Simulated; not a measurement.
# Mn2Ni4Ba2, a composed functional: a self-consistent calculation at fixed positions

Program: an electronic-structure code (development build), plane waves with its own PAW datasets. The cell is a known structure type with other elements put in, then strained and with its atoms displaced. It was generated, and needn't be a real material.

## Input

Lengths are in Å, energies in eV and positions fractional. Keys for the starting density, mixing and convergence are left out.

```yaml
crystal:
  lattice:
    - [0.001889, 4.043586, 0.007636]
    - [4.01279, 0.001889, -0.003887]
    - [2.017781, 2.002224, -10.878352]
  atoms:
    - { symbol: Mn, position: [0.787301, 0.284586, 0.5057] }
    - { symbol: Mn, position: [0.264041, 0.730656, 0.48438] }
    - { symbol: Ni, position: [0.517177, 0.985784, 0.995678] }
    - { symbol: Ni, position: [0.98556, 0.456158, 0.981253] }
    - { symbol: Ni, position: [0.391481, 0.383511, 0.354711] }
    - { symbol: Ni, position: [0.739116, 0.679318, 0.610469] }
    - { symbol: Ba, position: [0.132671, 0.108696, 0.793764] }
    - { symbol: Ba, position: [0.90455, 0.882886, 0.201939] }
kpoints:
  mp_grid: { grid: [3, 3, 1], shift: [0, 0, 0] }
magnetization:
  spin_polarized: false
scf:
  occupations: { method: fermi_dirac }
hamiltonian:
  pseudopotentials: { kind: paw }
  xc: { exchange: pbe, correlation: pbe, exx: { coeff: 0.058 } }
basis:
  ecutwfc: 420
```

## Result

The hybrid ran on the mesh above. Its free energy and density were then corrected to a 5×5×2 mesh, by adding the change that a PBE run showed between the two meshes.

- Free energy: -43047.9812 eV per cell, -5380.9977 eV per atom (its zero depends on the PAW datasets)
- Valence electrons: 122
- k-points at the start of the run: 5
- Spin: not polarised

Electrons near each atom are the smooth valence density's integral over a sphere (radii in Å: Mn 1.40, Ni 1.38, Ba 1.40). The spheres may overlap, only waves up to 11 Å⁻¹ are summed, and the values aren't ionic charges.

| Atom | Electrons |
|---|---|
| Mn 1 | 14.51 |
| Mn 2 | 14.46 |
| Ni 3 | 17.29 |
| Ni 4 | 17.34 |
| Ni 5 | 17.57 |
| Ni 6 | 17.75 |
| Ba 7 | 7.44 |
| Ba 8 | 7.43 |

Long-wave Fourier components of the smooth valence density, as its integral over the cell times exp(-iG·r), in electrons:

| h k l | d, Å | Re | Im |
|---|---|---|---|
| 0 0 1 | 10.880 | -13.0 | -0.95 |
| 0 0 2 | 5.440 | 46.0 | 5.82 |
| 1 0 0 | 3.978 | -3.33 | 7.43 |
| 1 0 1 | 3.973 | -4.22 | 6.83 |
| 0 1 1 | 3.948 | 10.5 | -3.40 |
| 0 1 0 | 3.945 | -13.6 | 1.17 |
| 0 0 3 | 3.627 | 20.1 | 11.0 |
| 1 0 -1 | 3.538 | 20.6 | -11.8 |
| 1 0 2 | 3.526 | 27.3 | 0.22 |
| 0 1 2 | 3.514 | 16.3 | -4.85 |
| 0 1 -1 | 3.508 | 26.4 | -10.4 |
| 1 0 -2 | 2.968 | -26.7 | 15.3 |
| 1 0 3 | 2.957 | -38.6 | 9.14 |
| 0 1 3 | 2.953 | -23.0 | -9.26 |

This state isn't known to be the ground state.
